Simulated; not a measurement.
# Te4K4Na4, r2SCAN: a self-consistent calculation at fixed positions

Program: an electronic-structure code (development build), plane waves with its own PAW datasets. The cell matches entry 7222984 of the Crystallography Open Database, at 0.986 times its volume per atom.

## Input

Lengths are in Å, energies in eV and positions fractional. Keys for the starting density, mixing and convergence are left out.

```yaml
crystal:
  lattice:
    - [8.481229, 0.0, 0.0]
    - [0.0, 5.110037, 0.0]
    - [0.0, 0.0, 9.221756]
  atoms:
    - { symbol: Te, position: [0.2886, 0.25, 0.8934] }
    - { symbol: Te, position: [0.2114, 0.75, 0.3934] }
    - { symbol: Te, position: [0.7886, 0.25, 0.6066] }
    - { symbol: Te, position: [0.7114, 0.75, 0.1066] }
    - { symbol: K, position: [0.0133, 0.25, 0.1847] }
    - { symbol: K, position: [0.4867, 0.75, 0.6847] }
    - { symbol: K, position: [0.5133, 0.25, 0.3153] }
    - { symbol: K, position: [0.9867, 0.75, 0.8153] }
    - { symbol: Na, position: [0.147, 0.25, 0.5751] }
    - { symbol: Na, position: [0.353, 0.75, 0.0751] }
    - { symbol: Na, position: [0.647, 0.25, 0.9249] }
    - { symbol: Na, position: [0.853, 0.75, 0.4249] }
kpoints:
  mp_grid: { grid: [2, 4, 2], shift: [0.5, 0.5, 0.5] }
magnetization:
  spin_polarized: false
scf:
  occupations: { method: fermi_dirac }
  lower_state_search: "off"
hamiltonian:
  pseudopotentials: { kind: paw }
  xc: r2scan
basis:
  ecutwfc: 500
```

## Result

- Free energy: -40118.1912 eV per cell, -3343.1826 eV per atom (its zero depends on the PAW datasets)
- Energy extrapolated to zero smearing: -40118.1912 eV per cell
- Valence electrons: 136
- k-points at the start of the run: 2
- Spin: not polarised

Electrons near each atom are the smooth valence density's integral over a sphere (radii in Å: Te 1.40, K 1.40, Na 1.40). The spheres may overlap, only waves up to 11 Å⁻¹ are summed, and the values aren't ionic charges.

| Atom | Electrons |
|---|---|
| Te 1 | 14.19 |
| Te 2 | 14.19 |
| Te 3 | 14.19 |
| Te 4 | 14.19 |
| K 5 | 7.82 |
| K 6 | 7.82 |
| K 7 | 7.82 |
| K 8 | 7.82 |
| Na 9 | 8.27 |
| Na 10 | 8.27 |
| Na 11 | 8.27 |
| Na 12 | 8.27 |

Long-wave Fourier components of the smooth valence density, as its integral over the cell times exp(-iG·r), in electrons:

| h k l | d, Å | Re | Im |
|---|---|---|---|
| 1 0 1 | 6.242 | -16.2 | 0.00 |
| 1 0 -1 | 6.242 | -16.2 | 0.00 |
| 0 0 2 | 4.611 | 11.2 | 0.00 |
| 0 1 1 | 4.470 | 20.6 | 0.00 |
| 0 1 -1 | 4.470 | -20.6 | 0.00 |
| 2 0 0 | 4.241 | -25.8 | 0.00 |
| 1 0 2 | 4.051 | 24.2 | 0.00 |
| 1 0 -2 | 4.051 | -24.2 | 0.00 |
| 1 1 1 | 3.954 | -15.5 | 0.00 |
| 1 1 -1 | 3.954 | -15.5 | 0.00 |
| 1 -1 1 | 3.954 | 15.5 | 0.00 |
| 1 -1 -1 | 3.954 | 15.5 | 0.00 |
| 2 0 1 | 3.853 | -4.31 | 0.00 |
| 2 0 -1 | 3.853 | 4.31 | 0.00 |

This state isn't known to be the ground state.
